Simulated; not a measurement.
# K2PtS2, PBE: a self-consistent calculation at fixed positions

Program: an electronic-structure code (development build), plane waves with its own PAW datasets. The cell is strained, with displaced atoms. It was generated, and needn't be a real material.

## Input

Lengths are in Å, energies in eV and positions fractional. Keys for the starting density, mixing and convergence are left out.

```yaml
crystal:
  lattice:
    - [-0.049647, -0.014668, 3.434801]
    - [4.749103, -3.43478, 1.667074]
    - [4.781033, 3.411332, -1.796654]
  atoms:
    - { symbol: K, position: [0.473057, 0.677692, 0.70376] }
    - { symbol: K, position: [0.538619, 0.277652, 0.304162] }
    - { symbol: Pt, position: [0.0274, 0.999462, 0.004066] }
    - { symbol: S, position: [0.733863, 0.77824, 0.211454] }
    - { symbol: S, position: [0.308361, 0.208324, 0.799643] }
kpoints:
  mp_grid: { grid: [6, 3, 3], shift: [0.0, 0.0, 0.0] }
magnetization:
  spin_polarized: false
scf:
  occupations: { method: fermi_dirac }
  lower_state_search: "off"
hamiltonian:
  pseudopotentials: { kind: paw }
  xc: pbe
basis:
  ecutwfc: 420
```

## Result

- Free energy: -17406.7112 eV per cell, -3481.3422 eV per atom (its zero depends on the PAW datasets)
- Energy extrapolated to zero smearing: -17406.7112 eV per cell
- Valence electrons: 48
- k-points at the start of the run: 28
- Spin: not polarised

Electrons near each atom are the smooth valence density's integral over a sphere (radii in Å: K 1.40, Pt 1.40, S 1.32). The spheres may overlap, only waves up to 11 Å⁻¹ are summed, and the values aren't ionic charges.

| Atom | Electrons |
|---|---|
| K 1 | 7.88 |
| K 2 | 7.88 |
| Pt 3 | 17.58 |
| S 4 | 5.67 |
| S 5 | 5.74 |

Long-wave Fourier components of the smooth valence density, as the integral over the cell of the density times exp(-iG·r), in electrons:

| h k l | d, Å | Re | Im |
|---|---|---|---|
| 0 1 0 | 5.565 | 13.0 | -0.49 |
| 0 0 1 | 5.538 | 13.4 | -0.38 |
| 0 1 1 | 4.764 | 12.4 | -1.54 |
| 0 1 -1 | 3.416 | 17.4 | 1.76 |
| 1 0 -1 | 3.260 | 6.58 | -1.12 |
| 1 1 0 | 3.202 | 10.6 | -0.85 |
| 1 1 -1 | 3.079 | -0.34 | -2.82 |
| 1 0 0 | 3.057 | -0.28 | -1.38 |
| 0 2 1 | 2.885 | 18.7 | 1.82 |
| 0 1 2 | 2.874 | 19.6 | 0.17 |
| 0 2 0 | 2.783 | -1.39 | -2.39 |
| 0 0 2 | 2.769 | -1.40 | 0.14 |
| 1 0 -2 | 2.613 | 16.2 | -0.95 |
| 1 -1 -1 | 2.606 | 16.6 | -2.53 |

This state isn't known to be the ground state.
